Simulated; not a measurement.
# Ag5Sr, a composed functional +U: a self-consistent calculation at fixed positions

Program: an electronic-structure code (development build), plane waves with its own PAW datasets. The cell is strained, with displaced atoms. It was generated, and needn't be a real material.

## Input

Lengths are in Å, energies in eV and positions fractional. Keys for the starting density, mixing and convergence are left out.

```yaml
crystal:
  lattice:
    - [5.477316, -0.00906, -0.006632]
    - [-2.746504, 4.756614, -0.061409]
    - [-0.005442, -0.061323, 4.477863]
  atoms:
    - { symbol: Ag, position: [0.54992, 0.033076, 0.481449] }
    - { symbol: Ag, position: [0.528276, 0.558429, 0.569389] }
    - { symbol: Ag, position: [0.002724, 0.526699, 0.493546] }
    - { symbol: Sr, position: [0.041854, 0.014032, 0.022675] }
    - { symbol: Ag, position: [0.300327, 0.590953, 0.997051] }
    - { symbol: Ag, position: [0.689666, 0.396562, 0.995839] }
kpoints:
  mp_grid: { grid: [4, 4, 4], shift: [0.5, 0.0, 0.0] }
magnetization:
  spin_polarized: false
scf:
  occupations: { method: fermi_dirac }
  lower_state_search: "off"
hamiltonian:
  pseudopotentials: { kind: paw }
  xc: { exchange: r2scan, correlation: pbesol }
  hubbard:
    projectors: all-electron-ortho-atomic
    sites: [{ species: Ag, l: d, u_eff: 2.4 }]
basis:
  ecutwfc: 500
```

## Result

- Free energy: -41623.2320 eV per cell, -6937.2053 eV per atom (its zero depends on the PAW datasets)
- Energy extrapolated to zero smearing: -41623.2073 eV per cell
- Valence electrons: 105
- k-points at the start of the run: 32
- Spin: not polarised

Electrons near each atom are the smooth valence density's integral over a sphere (radii in Å: Ag 1.40, Sr 1.40). The spheres may overlap, only waves up to 11 Å⁻¹ are summed, and the values aren't ionic charges.

| Atom | Electrons |
|---|---|
| Ag 1 | 18.22 |
| Ag 2 | 18.48 |
| Ag 3 | 18.35 |
| Sr 4 | 8.09 |
| Ag 5 | 18.42 |
| Ag 6 | 18.36 |

Eigenvalues of the Hubbard occupation matrices (for one spin):

- Ag 1 4d: 0.99 0.99 0.99 0.99 1.00
- Ag 2 4d: 0.98 0.99 0.99 0.99 0.99
- Ag 3 4d: 0.99 0.99 0.99 0.99 0.99
- Ag 5 4d: 0.99 0.99 0.99 0.99 0.99
- Ag 6 4d: 0.99 0.99 0.99 0.99 0.99

Long-wave Fourier components of the smooth valence density, as its integral over the cell times exp(-iG·r), in electrons:

| h k l | d, Å | Re | Im |
|---|---|---|---|
| 1 -1 0 | 4.752 | -17.6 | 1.17 |
| 0 1 0 | 4.751 | -34.4 | 3.48 |
| 1 0 0 | 4.738 | -19.2 | 5.36 |
| 0 0 1 | 4.477 | -7.49 | 3.91 |
| 0 1 -1 | 3.303 | -3.22 | 2.34 |
| 1 0 -1 | 3.280 | 7.80 | -2.10 |
| 1 -1 1 | 3.277 | 11.6 | 4.32 |
| 1 -1 -1 | 3.240 | 13.5 | -9.25 |
| 1 0 1 | 3.229 | 6.10 | -13.1 |
| 0 1 1 | 3.215 | -7.68 | -12.5 |
| 1 -2 0 | 2.746 | 11.6 | -4.95 |
| 2 -1 0 | 2.739 | 14.5 | -7.68 |
| 1 1 0 | 2.738 | 11.3 | 1.91 |
| 2 -2 0 | 2.376 | 14.8 | 3.84 |

This state isn't known to be the ground state.
